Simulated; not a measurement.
# CsO2Ru3, PBE: a self-consistent calculation at fixed positions

Program: an electronic-structure code (development build), plane waves with its own PAW datasets. The cell is a known structure type with other elements put in, then strained and with its atoms displaced. It was generated, and needn't be a real material.

## Input

Lengths are in Å, energies in eV and positions fractional. Keys for the starting density, mixing and convergence are left out.

```yaml
crystal:
  lattice:
    - [2.656622, 4.60229, -0.002677]
    - [-2.655162, 4.601447, -0.002438]
    - [-0.000248, -0.003061, 5.507369]
  atoms:
    - { symbol: Cs, position: [0.986166, 0.016578, 0.482624] }
    - { symbol: O, position: [0.352313, 0.337679, 0.211075] }
    - { symbol: O, position: [0.650227, 0.670306, 0.802221] }
    - { symbol: Ru, position: [0.498537, 0.987445, 0.99934] }
    - { symbol: Ru, position: [0.502232, 0.491433, 0.028664] }
    - { symbol: Ru, position: [0.015061, 0.505774, 0.989113] }
kpoints:
  mp_grid: { grid: [4, 4, 3], shift: [0.0, 0.0, 0.0] }
magnetization:
  spin_polarized: false
scf:
  occupations: { method: fermi_dirac, width: 0.0249 }
  lower_state_search: "off"
hamiltonian:
  pseudopotentials: { kind: paw }
  xc: pbe
basis:
  ecutwfc: 420
```

## Result

- Free energy: -24435.3183 eV per cell, -4072.5530 eV per atom (its zero depends on the PAW datasets)
- Energy extrapolated to zero smearing: -24435.3024 eV per cell
- Valence electrons: 69
- k-points at the start of the run: 26
- Spin: not polarised

Electrons near each atom are the smooth valence density's integral over a sphere (radii in Å: Cs 1.40, O 0.95, Ru 1.40). The spheres may overlap, only waves up to 11 Å⁻¹ are summed, and the values aren't ionic charges.

| Atom | Electrons |
|---|---|
| Cs 1 | 6.69 |
| O 2 | 5.88 |
| O 3 | 5.81 |
| Ru 4 | 15.54 |
| Ru 5 | 15.85 |
| Ru 6 | 15.32 |

Long-wave Fourier components of the smooth valence density, as its integral over the cell times exp(-iG·r), in electrons:

| h k l | d, Å | Re | Im |
|---|---|---|---|
| 0 0 1 | 5.507 | 37.3 | -2.24 |
| 1 1 0 | 4.602 | -11.3 | 1.07 |
| 1 0 0 | 4.601 | -13.4 | -0.64 |
| 0 1 0 | 4.600 | -12.5 | 0.37 |
| 1 1 -1 | 3.533 | -24.1 | 4.03 |
| 1 0 -1 | 3.532 | -9.06 | -3.36 |
| 0 1 -1 | 3.531 | -7.90 | 0.42 |
| 1 0 1 | 3.530 | -23.3 | 1.29 |
| 0 1 1 | 3.530 | -23.8 | 2.51 |
| 1 1 1 | 3.529 | -7.60 | -2.71 |
| 0 0 2 | 2.754 | 21.2 | -0.74 |
| 2 1 0 | 2.657 | 1.64 | 2.30 |
| 1 2 0 | 2.656 | 1.67 | -4.40 |
| 1 -1 0 | 2.656 | 1.60 | 1.15 |

This state isn't known to be the ground state.
